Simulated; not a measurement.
# Sn4Sb4, r2SCAN: a self-consistent calculation at fixed positions

Program: an electronic-structure code (development build), plane waves with its own PAW datasets. The cell is strained, with displaced atoms. It was generated, and needn't be a real material.

## Input

Lengths are in Å, energies in eV and positions fractional. Keys for the starting density, mixing and convergence are left out.

```yaml
crystal:
  lattice:
    - [6.125874, -0.009736, -0.01383]
    - [0.056555, 6.116339, -0.003603]
    - [0.052358, 0.061914, 6.113725]
  atoms:
    - { symbol: Sn, position: [0.997303, 0.007044, 0.995414] }
    - { symbol: Sn, position: [0.508117, 0.517712, 0.999854] }
    - { symbol: Sn, position: [9.7e-05, 0.503487, 0.494684] }
    - { symbol: Sn, position: [0.484976, 0.017787, 0.509504] }
    - { symbol: Sb, position: [0.502223, 0.511524, 0.4959] }
    - { symbol: Sb, position: [0.002773, 0.991471, 0.49917] }
    - { symbol: Sb, position: [0.510802, 0.989249, 0.010525] }
    - { symbol: Sb, position: [0.979726, 0.519183, 0.014146] }
kpoints:
  mp_grid: { grid: [3, 3, 3], shift: [0.0, 0.0, 0.0] }
magnetization:
  spin_polarized: false
scf:
  occupations: { method: tetrahedron }
  lower_state_search: "off"
hamiltonian:
  pseudopotentials: { kind: paw }
  xc: r2scan
basis:
  ecutwfc: 500
```

## Result

- Free energy: -50150.6460 eV per cell, -6268.8308 eV per atom (its zero depends on the PAW datasets)
- Valence electrons: 116
- k-points at the start of the run: 14
- Spin: not polarised

Electrons near each atom are the smooth valence density's integral over a sphere (radii in Å: Sn 1.40, Sb 1.40). The spheres may overlap, only waves up to 11 Å⁻¹ are summed, and the values aren't ionic charges.

| Atom | Electrons |
|---|---|
| Sn 1 | 12.17 |
| Sn 2 | 12.19 |
| Sn 3 | 12.17 |
| Sn 4 | 12.17 |
| Sb 5 | 13.07 |
| Sb 6 | 13.08 |
| Sb 7 | 13.09 |
| Sb 8 | 13.09 |

Long-wave Fourier components of the smooth valence density, as the integral over the cell of the density times exp(-iG·r), in electrons:

| h k l | d, Å | Re | Im |
|---|---|---|---|
| 1 0 0 | 6.126 | -0.01 | 2.15 |
| 0 1 0 | 6.116 | 0.07 | 3.77 |
| 0 0 1 | 6.114 | -0.05 | -1.73 |
| 0 1 1 | 4.345 | 0.47 | 4.07 |
| 1 1 0 | 4.345 | -0.19 | -2.20 |
| 1 0 1 | 4.341 | 0.09 | 3.24 |
| 1 0 -1 | 4.314 | -0.38 | 4.62 |
| 1 -1 0 | 4.312 | 0.59 | -2.48 |
| 0 1 -1 | 4.303 | -0.10 | 0.58 |
| 1 1 1 | 3.560 | -3.29 | -0.40 |
| 1 -1 -1 | 3.528 | -2.92 | 0.97 |
| 1 1 -1 | 3.523 | -3.23 | -2.93 |
| 1 -1 1 | 3.520 | -2.98 | 3.45 |
| 2 0 0 | 3.063 | 68.5 | 1.46 |

This state isn't known to be the ground state.
